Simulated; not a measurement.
# Pt2SiZnSe4, PBE: a self-consistent calculation at fixed positions

Program: an electronic-structure code (development build), plane waves with its own PAW datasets. The cell is a known structure type with other elements put in, at an estimated volume. It was generated, and needn't be a real material.

## Input

Lengths are in Å, energies in eV and positions fractional. Keys for the starting density, mixing and convergence are left out.

```yaml
crystal:
  lattice:
    - [0.0, 5.641947, 0.0]
    - [5.641947, 0.0, 0.0]
    - [2.820974, 2.820974, -5.553865]
  atoms:
    - { symbol: Pt, position: [0.25, 0.75, 0.5] }
    - { symbol: Pt, position: [0.75, 0.25, 0.5] }
    - { symbol: Si, position: [0.5, 0.5, 0.0] }
    - { symbol: Zn, position: [0.0, 0.0, 0.0] }
    - { symbol: Se, position: [0.3794, 0.3794, 0.7526] }
    - { symbol: Se, position: [0.6206, 0.132, 0.2474] }
    - { symbol: Se, position: [0.868, 0.868, 0.7526] }
    - { symbol: Se, position: [0.132, 0.6206, 0.2474] }
kpoints:
  mp_grid: { grid: [4, 4, 3], shift: [0.0, 0.0, 0.0] }
magnetization:
  spin_polarized: false
scf:
  occupations: { method: fermi_dirac }
  lower_state_search: "off"
hamiltonian:
  pseudopotentials: { kind: paw }
  xc: pbe
basis:
  ecutwfc: 420
```

## Result

- Free energy: -50878.2204 eV per cell, -6359.7776 eV per atom (its zero depends on the PAW datasets)
- Energy extrapolated to zero smearing: -50878.1413 eV per cell
- Valence electrons: 116
- k-points at the start of the run: 17
- Spin: not polarised

Electrons near each atom are the smooth valence density's integral over a sphere (radii in Å: Pt 1.40, Si 1.40, Zn 1.40, Se 1.40). The spheres may overlap, only waves up to 11 Å⁻¹ are summed, and the values aren't ionic charges.

| Atom | Electrons |
|---|---|
| Pt 1 | 17.12 |
| Pt 2 | 17.12 |
| Si 3 | 3.37 |
| Zn 4 | 11.33 |
| Se 5 | 15.23 |
| Se 6 | 15.23 |
| Se 7 | 15.23 |
| Se 8 | 15.23 |

Long-wave Fourier components of the smooth valence density, as its integral over the cell times exp(-iG·r), in electrons:

| h k l | d, Å | Re | Im |
|---|---|---|---|
| 0 0 1 | 5.554 | -16.6 | 0.00 |
| 0 1 1 | 5.030 | 6.47 | 0.00 |
| 1 0 1 | 5.030 | 6.47 | 0.00 |
| 0 1 0 | 5.030 | 6.47 | 0.00 |
| 1 0 0 | 5.030 | 6.47 | 0.00 |
| 1 1 1 | 3.990 | -15.4 | 0.00 |
| 1 -1 0 | 3.990 | -15.4 | 0.00 |
| 1 1 0 | 3.240 | 33.2 | 45.3 |
| 1 1 2 | 3.240 | 33.2 | -45.3 |
| 1 -1 1 | 3.240 | 33.2 | 45.3 |
| 1 -1 -1 | 3.240 | 33.2 | -45.3 |
| 0 1 2 | 3.095 | 8.62 | 0.00 |
| 0 1 -1 | 3.095 | 8.61 | 0.00 |
| 1 0 2 | 3.095 | 8.62 | 0.00 |

This state isn't known to be the ground state.
